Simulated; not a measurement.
# Se4Li8, a composed functional: a self-consistent calculation at fixed positions

Program: an electronic-structure code (development build), plane waves with its own PAW datasets. The cell is a known structure type with other elements put in, at an estimated volume. It was generated, and needn't be a real material.

## Input

Lengths are in Å, energies in eV and positions fractional. Keys for the starting density, mixing and convergence are left out.

```yaml
crystal:
  lattice:
    - [5.899684, 0.0, 0.0]
    - [0.0, 3.646401, 0.0]
    - [0.0, 0.0, 6.877736]
  atoms:
    - { symbol: Se, position: [0.7559, 0.25, 0.6075] }
    - { symbol: Se, position: [0.7441, 0.75, 0.1075] }
    - { symbol: Se, position: [0.2559, 0.25, 0.8925] }
    - { symbol: Se, position: [0.2441, 0.75, 0.3925] }
    - { symbol: Li, position: [0.1535, 0.25, 0.5735] }
    - { symbol: Li, position: [0.3465, 0.75, 0.0735] }
    - { symbol: Li, position: [0.6535, 0.25, 0.9265] }
    - { symbol: Li, position: [0.8465, 0.75, 0.4265] }
    - { symbol: Li, position: [0.5, 0.25, 0.321] }
    - { symbol: Li, position: [0.0, 0.75, 0.821] }
    - { symbol: Li, position: [0.0, 0.25, 0.179] }
    - { symbol: Li, position: [0.5, 0.75, 0.679] }
kpoints:
  mp_grid: { grid: [3, 5, 3], shift: [0.0, 0.5, 0.0] }
magnetization:
  spin_polarized: false
scf:
  occupations: { method: fermi_dirac }
  lower_state_search: "off"
hamiltonian:
  pseudopotentials: { kind: paw }
  xc: { exchange: { pbe: 0.89, rpbe: 0.11 }, correlation: vwn5 }
basis:
  ecutwfc: 420
```

## Result

- Free energy: -23704.2253 eV per cell, -1975.3521 eV per atom (its zero depends on the PAW datasets)
- Energy extrapolated to zero smearing: -23704.2253 eV per cell
- Valence electrons: 88
- k-points at the start of the run: 12
- Spin: not polarised

Electrons near each atom are the smooth valence density's integral over a sphere (radii in Å: Se 1.40, Li 1.40). The spheres may overlap, only waves up to 11 Å⁻¹ are summed, and the values aren't ionic charges.

| Atom | Electrons |
|---|---|
| Se 1 | 15.44 |
| Se 2 | 15.44 |
| Se 3 | 15.44 |
| Se 4 | 15.44 |
| Li 5 | 3.62 |
| Li 6 | 3.62 |
| Li 7 | 3.62 |
| Li 8 | 3.62 |
| Li 9 | 3.08 |
| Li 10 | 3.08 |
| Li 11 | 3.08 |
| Li 12 | 3.08 |

Long-wave Fourier components of the smooth valence density, as its integral over the cell times exp(-iG·r), in electrons:

| h k l | d, Å | Re | Im |
|---|---|---|---|
| 1 0 1 | 4.478 | -2.31 | 0.00 |
| 1 0 -1 | 4.478 | -2.31 | 0.00 |
| 0 0 2 | 3.439 | 10.4 | 0.00 |
| 0 1 1 | 3.222 | 25.4 | 0.00 |
| 0 1 -1 | 3.222 | -25.4 | 0.00 |
| 1 0 2 | 2.971 | 37.9 | 0.00 |
| 1 0 -2 | 2.971 | -37.9 | 0.00 |
| 2 0 0 | 2.950 | -38.8 | 0.00 |
| 1 1 1 | 2.828 | -27.6 | 0.00 |
| 1 1 -1 | 2.828 | -27.6 | 0.00 |
| 1 -1 1 | 2.828 | 27.6 | 0.00 |
| 1 -1 -1 | 2.828 | 27.6 | 0.00 |
| 2 0 1 | 2.711 | 1.12 | 0.00 |
| 2 0 -1 | 2.711 | -1.12 | 0.00 |

This state isn't known to be the ground state.
